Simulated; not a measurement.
# TiO3Ca, r2SCANh: a self-consistent calculation at fixed positions

Program: an electronic-structure code (development build), plane waves with its own PAW datasets. The cell is a known structure type with other elements put in, at an estimated volume. It was generated, and needn't be a real material.

## Input

Lengths are in Å, energies in eV and positions fractional. Keys for the starting density, mixing and convergence are left out.

```yaml
crystal:
  lattice:
    - [3.84670674, 0.0, 0.0]
    - [0.0, 3.84670674, 0.0]
    - [0.0, 0.0, 3.84670674]
  atoms:
    - { symbol: Ti, position: [0.5, 0.5, 0.5], spin: 1.0 }
    - { symbol: O, position: [0.5, 0.5, 0.0], spin: 0.0 }
    - { symbol: O, position: [0.0, 0.5, 0.5], spin: 0.0 }
    - { symbol: O, position: [0.5, 0.0, 0.5], spin: 0.0 }
    - { symbol: Ca, position: [0.0, 0.0, 0.0], spin: 0.0 }
kpoints:
  mp_grid: { grid: [3, 3, 3], shift: [0, 0, 0] }
magnetization:
  spin_polarized: true
scf:
  occupations: { method: fermi_dirac }
hamiltonian:
  pseudopotentials: { kind: paw }
  xc: r2scanh
basis:
  ecutwfc: 500
```

## Result

The hybrid ran on the mesh above. Its free energy and density were then corrected to a 5×5×5 mesh, by adding the change that an r2SCAN run showed between the two meshes.

- Free energy: -6039.8049 eV per cell, -1207.9610 eV per atom (its zero depends on the PAW datasets)
- Valence electrons: 40
- k-points at the start of the run: 4
- Spin: collinear, with every site's spin moment under 0.01 μB

Electrons near each atom are the smooth valence density's integral over a sphere (radii in Å: Ti 1.40, O 0.95, Ca 1.40). The spheres may overlap, only waves up to 11 Å⁻¹ are summed, and the values aren't ionic charges.

| Atom | Electrons |
|---|---|
| Ti 1 | 12.26 |
| O 2 | 5.80 |
| O 3 | 5.80 |
| O 4 | 5.80 |
| Ca 5 | 8.32 |

Long-wave Fourier components of the smooth valence density, as its integral over the cell times exp(-iG·r), in electrons:

| h k l | d, Å | Re | Im |
|---|---|---|---|
| 0 0 1 | 3.847 | -6.89 | 0.00 |
| 0 1 0 | 3.847 | -6.89 | 0.00 |
| 1 0 0 | 3.847 | -6.89 | 0.00 |
| 0 1 1 | 2.720 | 7.40 | 0.00 |
| 0 1 -1 | 2.720 | 7.40 | 0.00 |
| 1 0 1 | 2.720 | 7.40 | 0.00 |
| 1 0 -1 | 2.720 | 7.40 | 0.00 |
| 1 1 0 | 2.720 | 7.40 | 0.00 |
| 1 -1 0 | 2.720 | 7.40 | 0.00 |
| 1 1 1 | 2.221 | 9.27 | 0.00 |
| 1 1 -1 | 2.221 | 9.27 | 0.00 |
| 1 -1 1 | 2.221 | 9.27 | 0.00 |
| 1 -1 -1 | 2.221 | 9.27 | 0.00 |
| 0 0 2 | 1.923 | 16.5 | 0.00 |

This state isn't known to be the ground state. A hybrid can settle in a wrong state on a partly filled d or f shell, so these values are doubtful.
